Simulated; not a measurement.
# Tb6In2N2, PBE: a self-consistent calculation at fixed positions

Program: an electronic-structure code (development build), plane waves with its own PAW datasets. The cell is strained, with displaced atoms. It was generated, and needn't be a real material.

## Input

Lengths are in Å, energies in eV and positions fractional. Keys for the starting density, mixing and convergence are left out.

```yaml
crystal:
  lattice:
    - [4.830167, 0.012396, -4.815597]
    - [0.025517, 4.836418, 0.013121]
    - [4.878612, 0.038637, 4.864042]
  atoms:
    - { symbol: Tb, position: [0.251877, 0.499015, 0.244651] }
    - { symbol: Tb, position: [0.749519, 0.49981, 0.755599] }
    - { symbol: Tb, position: [0.249712, 0.498649, 0.748136] }
    - { symbol: Tb, position: [0.750225, 0.508163, 0.250957] }
    - { symbol: Tb, position: [0.002758, 0.001715, 0.49525] }
    - { symbol: Tb, position: [0.499607, 0.999921, 0.999995] }
    - { symbol: In, position: [0.998478, 8.5e-05, 0.992373] }
    - { symbol: In, position: [0.499566, 0.000434, 0.49659] }
    - { symbol: "N", position: [0.995851, 0.502517, 0.493565] }
    - { symbol: "N", position: [0.502592, 0.499527, 0.001164] }
kpoints:
  mp_grid: { grid: [3, 4, 3], shift: [0.5, 0.5, 0.0] }
magnetization:
  spin_polarized: false
scf:
  occupations: { method: fermi_dirac }
  lower_state_search: "off"
hamiltonian:
  pseudopotentials: { kind: paw }
  xc: pbe
basis:
  ecutwfc: 420
```

## Result

- Free energy: -71604.9379 eV per cell, -7160.4938 eV per atom (its zero depends on the PAW datasets)
- Energy extrapolated to zero smearing: -71602.6418 eV per cell
- Valence electrons: 150
- k-points at the start of the run: 18
- Spin: not polarised

Electrons near each atom are the smooth valence density's integral over a sphere (radii in Å: Tb 1.40, In 1.40, N 1.02). The spheres may overlap, only waves up to 11 Å⁻¹ are summed, and the values aren't ionic charges.

| Atom | Electrons |
|---|---|
| Tb 1 | 16.94 |
| Tb 2 | 16.94 |
| Tb 3 | 16.92 |
| Tb 4 | 16.95 |
| Tb 5 | 16.94 |
| Tb 6 | 16.95 |
| In 7 | 11.54 |
| In 8 | 11.54 |
| N 9 | 4.82 |
| N 10 | 4.84 |

Long-wave Fourier components of the smooth valence density, as its integral over the cell times exp(-iG·r), in electrons:

| h k l | d, Å | Re | Im |
|---|---|---|---|
| 0 0 1 | 6.889 | 0.87 | -0.43 |
| 1 0 0 | 6.821 | -0.20 | -0.05 |
| 1 0 1 | 4.854 | -18.6 | 0.68 |
| 1 0 -1 | 4.840 | -18.6 | 0.16 |
| 0 1 0 | 4.836 | -18.6 | 0.41 |
| 0 1 1 | 3.979 | 0.05 | 0.12 |
| 1 1 0 | 3.952 | -0.75 | -0.43 |
| 1 -1 0 | 3.938 | 1.06 | -0.32 |
| 0 1 -1 | 3.937 | -1.47 | 0.07 |
| 0 0 2 | 3.444 | -0.93 | 2.10 |
| 1 1 1 | 3.444 | -0.92 | 1.16 |
| 1 -1 -1 | 3.430 | -0.92 | 0.60 |
| 1 1 -1 | 3.412 | -0.92 | -0.56 |
| 2 0 0 | 3.410 | -0.95 | 0.12 |

This state isn't known to be the ground state.
